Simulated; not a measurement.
# Cs3N, r2SCAN: a self-consistent calculation at fixed positions

Program: an electronic-structure code (development build), plane waves with its own PAW datasets. The system is an isolated atom, molecule or cluster in a periodic box.

## Input

Lengths are in Å, energies in eV and positions fractional. Keys for the starting density, mixing and convergence are left out.

```yaml
crystal:
  lattice:
    - [13.226864, 0.0, 0.0]
    - [0.0, 13.549536, 0.0]
    - [0.0, 0.0, 15.206785]
  atoms:
    - { symbol: Cs, position: [0.61468214, 0.570390641, 0.537547842] }
    - { symbol: Cs, position: [0.386542256, 0.378223626, 0.66794532] }
    - { symbol: Cs, position: [0.379446458, 0.629589778, 0.330042587] }
    - { symbol: "N", position: [0.620553542, 0.370410222, 0.669957413] }
kpoints:
  mp_grid: { grid: [1, 1, 1], shift: [0.0, 0.0, 0.0] }
magnetization:
  spin_polarized: false
scf:
  occupations: { method: fermi_dirac }
  lower_state_search: "off"
hamiltonian:
  pseudopotentials: { kind: paw }
  xc: r2scan
basis:
  ecutwfc: 500
```

## Result

- Free energy: -17436.5820 eV per cell, -4359.1455 eV per atom (its zero depends on the PAW datasets)
- Energy extrapolated to zero smearing: -17436.3776 eV per cell
- Valence electrons: 32
- k-points at the start of the run: 1
- Spin: not polarised

Electrons near each atom are the smooth valence density's integral over a sphere (radii in Å: Cs 1.40, N 1.02). The spheres may overlap, only waves up to 11 Å⁻¹ are summed, and the values aren't ionic charges.

| Atom | Electrons |
|---|---|
| Cs 1 | 6.66 |
| Cs 2 | 6.67 |
| Cs 3 | 6.65 |
| N 4 | 4.26 |

Long-wave Fourier components of the smooth valence density, as its integral over the cell times exp(-iG·r), in electrons:

| h k l | d, Å | Re | Im |
|---|---|---|---|
| 0 0 1 | 15.207 | -19.0 | 6.51 |
| 0 1 0 | 13.550 | -22.8 | -0.08 |
| 1 0 0 | 13.227 | -22.4 | -1.80 |
| 0 1 1 | 10.116 | 26.4 | -6.52 |
| 0 1 -1 | 10.116 | 1.79 | 3.51 |
| 1 0 1 | 9.980 | 8.55 | -6.36 |
| 1 0 -1 | 9.980 | 18.1 | 3.34 |
| 1 1 0 | 9.465 | 17.1 | 0.45 |
| 1 -1 0 | 9.465 | 14.9 | -0.02 |
| 1 1 1 | 8.036 | -14.8 | 2.51 |
| 1 1 -1 | 8.036 | -4.06 | 3.31 |
| 1 -1 1 | 8.036 | 1.41 | 8.70 |
| 1 -1 -1 | 8.036 | -22.3 | -6.88 |
| 0 0 2 | 7.603 | -3.73 | -7.65 |

This state isn't known to be the ground state.
